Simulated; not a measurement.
# Hf4TlSn4, PBE: a self-consistent calculation at fixed positions

Program: an electronic-structure code (development build), plane waves with its own PAW datasets. The cell is a known structure type with other elements put in, at an estimated volume. It was generated, and needn't be a real material.

## Input

Lengths are in Å, energies in eV and positions fractional. Keys for the starting density, mixing and convergence are left out.

```yaml
crystal:
  lattice:
    - [0.0, 4.199154, 0.0]
    - [5.428116, -2.099577, 0.0]
    - [-2.12792, 2.099577, -9.110735]
  atoms:
    - { symbol: Hf, position: [0.10824, 0.83548, 0.619] }
    - { symbol: Hf, position: [0.89176, 0.16452, 0.381] }
    - { symbol: Hf, position: [0.75394, 0.34985, 0.84197] }
    - { symbol: Hf, position: [0.24606, 0.65015, 0.15803] }
    - { symbol: Tl, position: [0.0, 0.0, 0.0] }
    - { symbol: Sn, position: [0.384, 0.3815, 0.6135] }
    - { symbol: Sn, position: [0.616, 0.6185, 0.3865] }
    - { symbol: Sn, position: [0.4622, 0.7747, 0.8503] }
    - { symbol: Sn, position: [0.5378, 0.2253, 0.1497] }
kpoints:
  mp_grid: { grid: [5, 4, 2], shift: [0.0, 0.0, 0.5] }
magnetization:
  spin_polarized: false
scf:
  occupations: { method: fermi_dirac }
  lower_state_search: "off"
hamiltonian:
  pseudopotentials: { kind: paw }
  xc: pbe
basis:
  ecutwfc: 420
```

## Result

- Free energy: -98424.5027 eV per cell, -10936.0559 eV per atom (its zero depends on the PAW datasets)
- Energy extrapolated to zero smearing: -98424.4339 eV per cell
- Valence electrons: 173
- k-points at the start of the run: 20
- Spin: not polarised

Electrons near each atom are the smooth valence density's integral over a sphere (radii in Å: Hf 1.40, Tl 1.40, Sn 1.40). The spheres may overlap, only waves up to 11 Å⁻¹ are summed, and the values aren't ionic charges.

| Atom | Electrons |
|---|---|
| Hf 1 | 23.79 |
| Hf 2 | 23.79 |
| Hf 3 | 23.80 |
| Hf 4 | 23.80 |
| Tl 5 | 11.66 |
| Sn 6 | 12.54 |
| Sn 7 | 12.54 |
| Sn 8 | 12.61 |
| Sn 9 | 12.61 |

Long-wave Fourier components of the smooth valence density, as its integral over the cell times exp(-iG·r), in electrons:

| h k l | d, Å | Re | Im |
|---|---|---|---|
| 0 0 1 | 9.111 | -1.61 | 0.00 |
| 0 1 0 | 5.286 | -6.31 | 0.00 |
| 0 1 -1 | 5.104 | -2.25 | 0.00 |
| 0 0 2 | 4.555 | -7.87 | 0.00 |
| 0 1 1 | 4.178 | -9.71 | 0.00 |
| 0 1 -2 | 3.920 | -15.3 | 0.00 |
| 1 0 0 | 3.883 | 6.92 | 0.00 |
| 1 -1 1 | 3.883 | 6.92 | 0.00 |
| 1 0 1 | 3.752 | -17.6 | 0.00 |
| 1 -1 0 | 3.752 | -17.6 | 0.00 |
| 1 0 -1 | 3.416 | -9.12 | 0.00 |
| 1 -1 2 | 3.416 | -9.11 | 0.00 |
| 1 0 2 | 3.165 | -50.3 | 0.00 |
| 1 -1 -1 | 3.165 | -50.3 | 0.00 |

This state isn't known to be the ground state.
